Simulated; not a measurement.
# LuO6RuBa2, a composed functional +U: a self-consistent calculation at fixed positions

Program: an electronic-structure code (development build), plane waves with its own PAW datasets. The cell is a slab in vacuum. It was generated, and needn't be a real material.

## Input

Lengths are in Å, energies in eV and positions fractional. Keys for the starting density, mixing and convergence are left out.

```yaml
crystal:
  lattice:
    - [5.911198, 0.0, 0.0]
    - [0.031809, 8.333723, 0.0]
    - [0.0, 0.0, 14.092483]
  atoms:
    - { symbol: Lu, position: [0.107561, 0.126789, 0.040753] }
    - { symbol: O, position: [0.398891, 0.122989, 0.162] }
    - { symbol: O, position: [0.883026, 0.591051, 0.144163] }
    - { symbol: O, position: [0.358713, 0.610732, 0.134412] }
    - { symbol: O, position: [0.854277, 0.136488, 0.159286] }
    - { symbol: O, position: [0.130993, 0.389443, 0.047912] }
    - { symbol: O, position: [0.139852, 0.862129, 0.041955] }
    - { symbol: Ru, position: [0.103325, 0.625114, 0.054424] }
    - { symbol: Ba, position: [0.610877, 0.366917, 0.054752] }
    - { symbol: Ba, position: [0.60817, 0.878047, 0.063812] }
kpoints:
  mp_grid: { grid: [3, 2, 1], shift: [0.0, 0.0, 0.0] }
magnetization:
  spin_polarized: false
scf:
  occupations: { method: fermi_dirac, width: 0.0907 }
  lower_state_search: "off"
hamiltonian:
  pseudopotentials: { kind: paw }
  xc: { exchange: { slater: 0.46, rpbe: 0.54 }, correlation: vwn5 }
  hubbard: { projectors: atomic, sites: [{ species: Ru, l: d, u_eff: 0.61 }] }
basis:
  ecutwfc: 420
```

## Result

- Free energy: -35753.0750 eV per cell, -3575.3075 eV per atom (its zero depends on the PAW datasets)
- Energy extrapolated to zero smearing: -35752.9151 eV per cell
- Valence electrons: 97
- k-points at the start of the run: 4
- Spin: not polarised

Electrons near each atom are the smooth valence density's integral over a sphere (radii in Å: Lu 1.40, O 0.95, Ru 1.40, Ba 1.40). The spheres may overlap, only waves up to 11 Å⁻¹ are summed, and the values aren't ionic charges.

| Atom | Electrons |
|---|---|
| Lu 1 | 22.99 |
| O 2 | 5.38 |
| O 3 | 5.53 |
| O 4 | 5.53 |
| O 5 | 5.42 |
| O 6 | 5.62 |
| O 7 | 5.62 |
| Ru 8 | 15.62 |
| Ba 9 | 7.36 |
| Ba 10 | 7.34 |

Eigenvalues of the Hubbard occupation matrices (for one spin):

- Ru 8 4d: 0.60 0.62 0.70 0.84 0.90

Long-wave Fourier components of the smooth valence density, as its integral over the cell times exp(-iG·r), in electrons:

| h k l | d, Å | Re | Im |
|---|---|---|---|
| 0 0 1 | 14.092 | 80.8 | -41.3 |
| 0 1 0 | 8.334 | 4.29 | -7.73 |
| 0 1 1 | 7.173 | 1.12 | -6.66 |
| 0 1 -1 | 7.173 | 6.49 | -5.65 |
| 0 0 2 | 7.046 | 44.9 | -59.1 |
| 1 0 0 | 5.911 | 24.3 | -21.3 |
| 1 0 1 | 5.451 | 18.8 | -26.5 |
| 1 0 -1 | 5.451 | 28.3 | -15.2 |
| 0 1 2 | 5.381 | 1.14 | -3.42 |
| 0 1 -2 | 5.381 | 6.00 | -3.81 |
| 1 1 0 | 4.830 | 0.43 | -6.00 |
| 1 -1 0 | 4.813 | 2.85 | 0.97 |
| 0 0 3 | 4.697 | 14.0 | -51.0 |
| 1 1 1 | 4.569 | 1.06 | -5.88 |

This state isn't known to be the ground state.
